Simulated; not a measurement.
# SnHgK2Se4, a composed functional: a self-consistent calculation at fixed positions

Program: an electronic-structure code (development build), plane waves with its own PAW datasets. The cell is a known structure type with other elements put in, at an estimated volume, with no exact symmetry. It was generated, and needn't be a real material.

## Input

Lengths are in Å, energies in eV and positions fractional. Keys for the starting density, mixing and convergence are left out.

```yaml
crystal:
  lattice:
    - [-4.20745775, 3.9768592, 3.62474345]
    - [4.04676532, -3.95577782, 3.41371727]
    - [4.32767629, 4.07599635, -3.6002701]
  atoms:
    - { symbol: Sn, position: [0.514522, 0.524811, 0.030771] }
    - { symbol: Hg, position: [0.028043, 0.0187, 0.017866] }
    - { symbol: K, position: [0.472127, 0.997505, 0.49875] }
    - { symbol: K, position: [0.010905, 0.475129, 0.493302] }
    - { symbol: Se, position: [0.539347, 0.559187, 0.649484] }
    - { symbol: Se, position: [0.439013, 0.068235, 0.005694] }
    - { symbol: Se, position: [0.933479, 0.917692, 0.327539] }
    - { symbol: Se, position: [0.109084, 0.448921, 0.99033] }
kpoints:
  mp_grid: { grid: [4, 4, 3], shift: [0.5, 0.0, 0.5] }
magnetization:
  spin_polarized: false
scf:
  occupations: { method: gaussian, width: 0.0373 }
  lower_state_search: "off"
hamiltonian:
  pseudopotentials: { kind: paw }
  xc: { exchange: slater, correlation: lyp }
basis:
  ecutwfc: 420
```

## Result

- Free energy: -43570.7719 eV per cell, -5446.3465 eV per atom (its zero depends on the PAW datasets)
- Energy extrapolated to zero smearing: -43570.7719 eV per cell
- Valence electrons: 116
- k-points at the start of the run: 24
- Spin: not polarised

Electrons near each atom are the smooth valence density's integral over a sphere (radii in Å: Sn 1.40, Hg 1.40, K 1.40, Se 1.40). The spheres may overlap, only waves up to 11 Å⁻¹ are summed, and the values aren't ionic charges.

| Atom | Electrons |
|---|---|
| Sn 1 | 12.25 |
| Hg 2 | 18.54 |
| K 3 | 7.82 |
| K 4 | 7.82 |
| Se 5 | 14.86 |
| Se 6 | 14.85 |
| Se 7 | 15.00 |
| Se 8 | 14.96 |

Long-wave Fourier components of the smooth valence density, as its integral over the cell times exp(-iG·r), in electrons:

| h k l | d, Å | Re | Im |
|---|---|---|---|
| 0 0 1 | 5.888 | 27.5 | -5.24 |
| 1 -1 0 | 5.717 | 25.4 | 2.24 |
| 1 0 -1 | 5.507 | 2.89 | 2.18 |
| 1 0 0 | 5.315 | 2.53 | -8.68 |
| 0 1 -1 | 5.278 | 5.07 | 6.32 |
| 0 1 0 | 5.267 | 4.29 | 0.54 |
| 1 -1 -1 | 4.183 | 11.7 | 4.88 |
| 1 -1 1 | 4.025 | 4.69 | -3.81 |
| 1 1 -1 | 3.517 | -12.0 | 1.36 |
| 1 0 -2 | 3.367 | 1.38 | -40.3 |
| 2 -1 -1 | 3.311 | 10.2 | 32.0 |
| 0 1 -2 | 3.271 | 2.66 | -30.1 |
| 0 1 1 | 3.264 | 7.61 | -31.1 |
| 1 0 1 | 3.236 | 6.40 | -32.7 |

This state isn't known to be the ground state.
